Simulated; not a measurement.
# Sm4P4Te3, a composed functional: a self-consistent calculation at fixed positions

Program: an electronic-structure code (development build), plane waves with its own PAW datasets. The cell is a crystal's, with a point defect. It was generated, and needn't be a real material.

## Input

Lengths are in Å, energies in eV and positions fractional. Keys for the starting density, mixing and convergence are left out.

```yaml
crystal:
  lattice:
    - [7.706952, 0.025345, -0.029726]
    - [0.013581, 4.132371, -0.019112]
    - [-0.038985, -0.046777, 10.052341]
  atoms:
    - { symbol: Sm, position: [0.226737, 0.280059, 0.336981] }
    - { symbol: Sm, position: [0.247288, 0.719328, 0.845931] }
    - { symbol: Sm, position: [0.72258, 0.233821, 0.156561] }
    - { symbol: Sm, position: [0.781754, 0.725689, 0.669232] }
    - { symbol: P, position: [0.10594, 0.225236, 0.040735] }
    - { symbol: P, position: [0.417842, 0.715751, 0.531133] }
    - { symbol: P, position: [0.58687, 0.224111, 0.462378] }
    - { symbol: P, position: [0.915675, 0.77549, 0.965956] }
    - { symbol: Te, position: [0.103508, 0.22645, 0.644024] }
    - { symbol: Te, position: [0.41329, 0.78437, 0.155559] }
    - { symbol: Te, position: [0.887117, 0.738046, 0.322387] }
kpoints:
  mp_grid: { grid: [3, 4, 2], shift: [0.0, 0.0, 0.0] }
magnetization:
  spin_polarized: false
scf:
  occupations: { method: cold, width: 0.0336 }
  lower_state_search: "off"
hamiltonian:
  pseudopotentials: { kind: paw }
  xc: { exchange: rpw86, correlation: vwn5 }
basis:
  ecutwfc: 420
```

## Result

- Free energy: -57917.9637 eV per cell, -5265.2694 eV per atom (its zero depends on the PAW datasets)
- Energy extrapolated to zero smearing: -57917.9695 eV per cell
- Valence electrons: 132
- k-points at the start of the run: 14
- Spin: not polarised

Electrons near each atom are the smooth valence density's integral over a sphere (radii in Å: Sm 1.40, P 1.39, Te 1.40). The spheres may overlap, only waves up to 11 Å⁻¹ are summed, and the values aren't ionic charges.

| Atom | Electrons |
|---|---|
| Sm 1 | 13.69 |
| Sm 2 | 13.72 |
| Sm 3 | 13.75 |
| Sm 4 | 13.65 |
| P 5 | 4.33 |
| P 6 | 4.35 |
| P 7 | 4.33 |
| P 8 | 4.42 |
| Te 9 | 14.30 |
| Te 10 | 14.30 |
| Te 11 | 14.31 |

Long-wave Fourier components of the smooth valence density, as its integral over the cell times exp(-iG·r), in electrons:

| h k l | d, Å | Re | Im |
|---|---|---|---|
| 0 0 1 | 10.052 | -5.93 | -14.6 |
| 1 0 0 | 7.707 | 12.8 | -7.67 |
| 1 0 -1 | 6.139 | -16.3 | -15.1 |
| 1 0 1 | 6.093 | -0.44 | 8.92 |
| 0 0 2 | 5.026 | -24.6 | -14.0 |
| 1 0 -2 | 4.225 | -23.9 | -10.8 |
| 1 0 2 | 4.195 | 12.5 | 7.05 |
| 0 1 0 | 4.132 | -0.57 | 11.8 |
| 2 0 0 | 3.853 | -25.9 | 7.27 |
| 0 1 -1 | 3.834 | 12.7 | 11.1 |
| 0 1 1 | 3.809 | -6.67 | 6.27 |
| 1 1 0 | 3.652 | -9.71 | -5.81 |
| 1 -1 0 | 3.632 | 6.89 | 8.08 |
| 2 0 -1 | 3.607 | -17.4 | 8.13 |

A later search on this cell and these settings reached a state 3.6 meV per atom lower, so the state above isn't the ground state.
